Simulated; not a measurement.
# Sn4O12Ba4, r2SCAN +U: a self-consistent calculation at fixed positions

Program: an electronic-structure code (development build), plane waves with its own PAW datasets. The cell is a crystal's, with a point defect. It was generated, and needn't be a real material.

## Input

Lengths are in Å, energies in eV and positions fractional. Keys for the starting density, mixing and convergence are left out.

```yaml
crystal:
  lattice:
    - [4.13063105, 4.13063105, 0.0]
    - [-4.13063105, 4.13063105, 0.0]
    - [0.0, 0.0, 8.26126209]
  atoms:
    - { symbol: Sn, position: [0.0, 0.0, 0.0] }
    - { symbol: Sn, position: [0.0, 0.0, 0.5] }
    - { symbol: Sn, position: [0.5, 0.5, 0.016121828] }
    - { symbol: Sn, position: [0.5, 0.5, 0.483878172] }
    - { symbol: O, position: [0.25, 0.75, 0.0] }
    - { symbol: O, position: [0.25, 0.75, 0.5] }
    - { symbol: O, position: [0.75, 0.25, 0.0] }
    - { symbol: O, position: [0.75, 0.25, 0.5] }
    - { symbol: O, position: [0.25, 0.25, 0.0] }
    - { symbol: O, position: [0.25, 0.25, 0.5] }
    - { symbol: O, position: [0.75, 0.75, 0.0] }
    - { symbol: O, position: [0.75, 0.75, 0.5] }
    - { symbol: O, position: [0.0, 0.0, 0.25] }
    - { symbol: O, position: [0.0, 0.0, 0.75] }
    - { symbol: O, position: [0.5, 0.5, 0.25] }
    - { symbol: O, position: [0.5, 0.5, 0.75] }
    - { symbol: Ba, position: [0.5, 0.0, 0.25] }
    - { symbol: Ba, position: [0.5, 0.0, 0.75] }
    - { symbol: Ba, position: [0.0, 0.5, 0.25] }
    - { symbol: Ba, position: [0.0, 0.5, 0.75] }
kpoints:
  mp_grid: { grid: [3, 3, 2], shift: [0.5, 0.5, 0.0] }
magnetization:
  spin_polarized: true
  initial_magnetization: 1.0
scf:
  occupations: { method: fermi_dirac, width: 0.0106 }
hamiltonian:
  pseudopotentials: { kind: paw }
  xc: r2scan
  hubbard:
    projectors: all-electron-ortho-atomic
    sites: [{ species: O, l: p, u_eff: 6.56 }]
basis:
  ecutwfc: 500
total_charge: 1
```

## Result

- Free energy: -54840.0621 eV per cell, -2742.0031 eV per atom (its zero depends on the PAW datasets)
- Energy extrapolated to zero smearing: -54840.0621 eV per cell
- Valence electrons: 167
- k-points at the start of the run: 10 (the crystal's symmetry wasn't imposed)
- Spin: collinear
- Total spin moment of the cell: about -1.0 μB

Electrons near each atom are the smooth valence density's integral over a sphere (radii in Å: Sn 1.40, O 0.95, Ba 1.40). The spheres may overlap, only waves up to 11 Å⁻¹ are summed, and the values aren't ionic charges. The spin moments are the program's own, from other spheres that don't overlap.

| Atom | Electrons | Spin moment, μB |
|---|---|---|
| Sn 1 | 12.52 | 0.00 |
| Sn 2 | 12.52 | 0.00 |
| Sn 3 | 12.60 | 0.00 |
| Sn 4 | 12.60 | 0.00 |
| O 5 | 5.82 | -0.01 |
| O 6 | 5.82 | -0.01 |
| O 7 | 5.82 | -0.01 |
| O 8 | 5.82 | -0.01 |
| O 9 | 5.83 | 0.00 |
| O 10 | 5.83 | 0.00 |
| O 11 | 5.83 | 0.00 |
| O 12 | 5.83 | 0.00 |
| O 13 | 5.83 | 0.00 |
| O 14 | 5.83 | 0.00 |
| O 15 | 5.94 | 0.00 |
| O 16 | 5.52 | -0.85 |
| Ba 17 | 7.33 | 0.00 |
| Ba 18 | 7.33 | -0.01 |
| Ba 19 | 7.33 | 0.00 |
| Ba 20 | 7.33 | -0.01 |

Long-wave Fourier components of the smooth valence density, as its integral over the cell times exp(-iG·r), in electrons:

| h k l | d, Å | Re | Im |
|---|---|---|---|
| 0 0 1 | 8.261 | 0.00 | -2.73 |
| 0 1 0 | 5.842 | 0.33 | 0.00 |
| 1 0 0 | 5.842 | 0.33 | 0.00 |
| 0 1 1 | 4.770 | 0.00 | 2.41 |
| 0 1 -1 | 4.770 | 0.00 | -2.41 |
| 1 0 1 | 4.770 | 0.00 | 2.41 |
| 1 0 -1 | 4.770 | 0.00 | -2.41 |
| 1 1 0 | 4.131 | 38.9 | 0.00 |
| 1 -1 0 | 4.131 | 39.1 | 0.00 |
| 0 0 2 | 4.131 | 39.3 | 0.00 |
| 1 1 1 | 3.695 | 0.00 | -2.20 |
| 1 1 -1 | 3.695 | 0.00 | 2.20 |
| 1 -1 1 | 3.695 | 0.00 | -2.05 |
| 1 -1 -1 | 3.695 | 0.00 | 2.05 |

This state isn't known to be the ground state.
